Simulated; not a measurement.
# SiC2NPb2O2, PBEsol: a self-consistent calculation at fixed positions

Program: an electronic-structure code (development build), plane waves with its own PAW datasets. The cell is a stack of two films. It was generated, and needn't be a real material.

## Input

Lengths are in Å, energies in eV and positions fractional. Keys for the starting density, mixing and convergence are left out.

```yaml
crystal:
  lattice:
    - [3.588312, -0.052394, 0.098038]
    - [0.060389, -3.724916, -0.049392]
    - [0.248108, 0.108449, 8.18343]
  atoms:
    - { symbol: Si, position: [0.312458, 0.386401, 0.237568] }
    - { symbol: C, position: [0.812283, 0.386818, 0.032915] }
    - { symbol: C, position: [0.795955, 0.899643, 0.097168] }
    - { symbol: "N", position: [0.308727, 0.891533, 0.166944] }
    - { symbol: Pb, position: [0.591138, 0.941627, 0.462316] }
    - { symbol: Pb, position: [0.088605, 0.471645, 0.817682] }
    - { symbol: O, position: [0.5785, 0.714448, 0.824432] }
    - { symbol: O, position: [0.085342, 0.71, 0.461485] }
kpoints:
  mp_grid: { grid: [5, 5, 3], shift: [0.0, 0.0, 0.0] }
magnetization:
  spin_polarized: false
scf:
  occupations: { method: fermi_dirac }
  lower_state_search: "off"
hamiltonian:
  pseudopotentials: { kind: paw }
  xc: pbesol
basis:
  ecutwfc: 420
```

## Result

- Free energy: -26110.3754 eV per cell, -3263.7969 eV per atom (its zero depends on the PAW datasets)
- Energy extrapolated to zero smearing: -26110.3288 eV per cell
- Valence electrons: 57
- k-points at the start of the run: 38
- Spin: not polarised

Electrons near each atom are the smooth valence density's integral over a sphere (radii in Å: Si 1.40, C 1.06, N 1.02, Pb 1.40, O 0.95). The spheres may overlap, only waves up to 11 Å⁻¹ are summed, and the values aren't ionic charges.

| Atom | Electrons |
|---|---|
| Si 1 | 3.56 |
| C 2 | 3.60 |
| C 3 | 3.35 |
| N 4 | 4.80 |
| Pb 5 | 12.38 |
| Pb 6 | 12.50 |
| O 7 | 5.67 |
| O 8 | 5.74 |

Long-wave Fourier components of the smooth valence density, as its integral over the cell times exp(-iG·r), in electrons:

| h k l | d, Å | Re | Im |
|---|---|---|---|
| 0 0 1 | 8.171 | -0.77 | 2.06 |
| 0 0 2 | 4.086 | 3.51 | 10.5 |
| 0 1 0 | 3.723 | -0.97 | 12.2 |
| 1 0 0 | 3.582 | -0.28 | -0.01 |
| 0 1 -1 | 3.424 | -9.98 | 6.95 |
| 1 0 1 | 3.353 | 4.79 | 4.01 |
| 0 1 1 | 3.353 | -8.53 | -17.3 |
| 1 0 -1 | 3.213 | 4.21 | -4.36 |
| 0 1 -2 | 2.791 | 11.4 | 8.98 |
| 1 0 2 | 2.775 | -1.41 | 7.60 |
| 0 0 3 | 2.724 | -20.7 | -12.2 |
| 0 1 2 | 2.714 | 4.83 | -3.32 |
| 1 1 0 | 2.623 | -11.5 | 1.35 |
| 1 0 -2 | 2.619 | -1.72 | 6.00 |

This state isn't known to be the ground state.
